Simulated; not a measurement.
# S, r2SCAN: a self-consistent calculation at fixed positions

Program: an electronic-structure code (development build), plane waves with its own PAW datasets. The system is an isolated atom, molecule or cluster in a periodic box.

## Input

Lengths are in Å, energies in eV and positions fractional. Keys for the starting density, mixing and convergence are left out.

```yaml
crystal:
  lattice:
    - [9.71361, 0.0, 0.0]
    - [0.0, 8.374866, 0.0]
    - [0.0, 0.0, 10.691941]
  atoms:
    - { symbol: S, position: [0.500872, 0.892522, 0.091862] }
kpoints:
  mp_grid: { grid: [1, 1, 1], shift: [0.0, 0.0, 0.0] }
magnetization:
  spin_polarized: false
scf:
  occupations: { method: fermi_dirac, width: 0.0116 }
  lower_state_search: "off"
hamiltonian:
  pseudopotentials: { kind: paw }
  xc: r2scan
basis:
  ecutwfc: 500
```

## Result

- Free energy: -901.3689 eV per cell, -901.3689 eV per atom (its zero depends on the PAW datasets)
- Energy extrapolated to zero smearing: -901.3468 eV per cell
- Valence electrons: 6
- k-points at the start of the run: 1
- Spin: not polarised

Electrons near each atom are the smooth valence density's integral over a sphere (radii in Å: S 1.32). The spheres may overlap, only waves up to 11 Å⁻¹ are summed, and the values aren't ionic charges.

| Atom | Electrons |
|---|---|
| S 1 | 4.69 |

Long-wave Fourier components of the smooth valence density, as its integral over the cell times exp(-iG·r), in electrons:

| h k l | d, Å | Re | Im |
|---|---|---|---|
| 0 0 1 | 10.692 | 4.68 | -3.05 |
| 1 0 0 | 9.714 | -5.50 | 0.03 |
| 0 1 0 | 8.375 | 4.16 | 3.33 |
| 1 0 1 | 7.190 | -4.27 | 2.81 |
| 1 0 -1 | 7.190 | -4.30 | -2.77 |
| 0 1 1 | 6.593 | 4.94 | 0.49 |
| 0 1 -1 | 6.593 | 1.55 | 4.71 |
| 1 1 0 | 6.343 | -3.83 | -3.04 |
| 1 -1 0 | 6.343 | -3.80 | 3.08 |
| 1 1 1 | 5.455 | -4.54 | -0.42 |
| 1 1 -1 | 5.455 | -1.45 | -4.32 |
| 1 -1 1 | 5.455 | -1.40 | 4.33 |
| 1 -1 -1 | 5.455 | -4.53 | 0.47 |
| 0 0 2 | 5.346 | 1.82 | -4.12 |

This state isn't known to be the ground state.
